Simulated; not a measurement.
# AuTl2F6, r2SCAN: a self-consistent calculation at fixed positions

Program: an electronic-structure code (development build), plane waves with its own PAW datasets. The cell is a known structure type with other elements put in, at an estimated volume. It was generated, and needn't be a real material.

## Input

Lengths are in Å, energies in eV and positions fractional. Keys for the starting density, mixing and convergence are left out.

```yaml
crystal:
  lattice:
    - [0.0, 4.194875, 4.194875]
    - [4.194875, 0.0, 4.194875]
    - [4.194875, 4.194875, 0.0]
  atoms:
    - { symbol: Au, position: [0.0, 0.0, 0.0] }
    - { symbol: Tl, position: [0.25, 0.25, 0.25] }
    - { symbol: Tl, position: [0.75, 0.75, 0.75] }
    - { symbol: F, position: [0.765, 0.235, 0.235] }
    - { symbol: F, position: [0.235, 0.765, 0.235] }
    - { symbol: F, position: [0.235, 0.765, 0.765] }
    - { symbol: F, position: [0.765, 0.235, 0.765] }
    - { symbol: F, position: [0.235, 0.235, 0.765] }
    - { symbol: F, position: [0.765, 0.765, 0.235] }
kpoints:
  mp_grid: { grid: [4, 4, 4], shift: [0.0, 0.0, 0.0] }
magnetization:
  spin_polarized: false
scf:
  occupations: { method: fermi_dirac, width: 0.0257 }
  lower_state_search: "off"
hamiltonian:
  pseudopotentials: { kind: paw }
  xc: r2scan
basis:
  ecutwfc: 500
```

## Result

- Free energy: -40934.9800 eV per cell, -4548.3311 eV per atom (its zero depends on the PAW datasets)
- Energy extrapolated to zero smearing: -40934.9747 eV per cell
- Valence electrons: 87
- k-points at the start of the run: 8
- Spin: not polarised

Electrons near each atom are the smooth valence density's integral over a sphere (radii in Å: Au 1.40, Tl 1.40, F 0.96). The spheres may overlap, only waves up to 11 Å⁻¹ are summed, and the values aren't ionic charges.

| Atom | Electrons |
|---|---|
| Au 1 | 18.40 |
| Tl 2 | 11.11 |
| Tl 3 | 11.11 |
| F 4 | 6.69 |
| F 5 | 6.69 |
| F 6 | 6.69 |
| F 7 | 6.69 |
| F 8 | 6.69 |
| F 9 | 6.69 |

Long-wave Fourier components of the smooth valence density, as its integral over the cell times exp(-iG·r), in electrons:

| h k l | d, Å | Re | Im |
|---|---|---|---|
| 0 0 1 | 4.844 | 18.7 | 0.00 |
| 0 1 0 | 4.844 | 18.7 | 0.00 |
| 1 0 0 | 4.844 | 18.7 | 0.00 |
| 1 1 1 | 4.844 | 18.7 | 0.00 |
| 0 1 1 | 4.195 | 8.74 | 0.00 |
| 1 0 1 | 4.195 | 8.74 | 0.00 |
| 1 1 0 | 4.195 | 8.74 | 0.00 |
| 0 1 -1 | 2.966 | 14.6 | 0.00 |
| 1 0 -1 | 2.966 | 14.6 | 0.00 |
| 1 1 2 | 2.966 | 14.6 | 0.00 |
| 1 2 1 | 2.966 | 14.6 | 0.00 |
| 1 -1 0 | 2.966 | 14.6 | 0.00 |
| 2 1 1 | 2.966 | 14.6 | 0.00 |
| 0 1 2 | 2.530 | 8.83 | 0.00 |

This state isn't known to be the ground state.
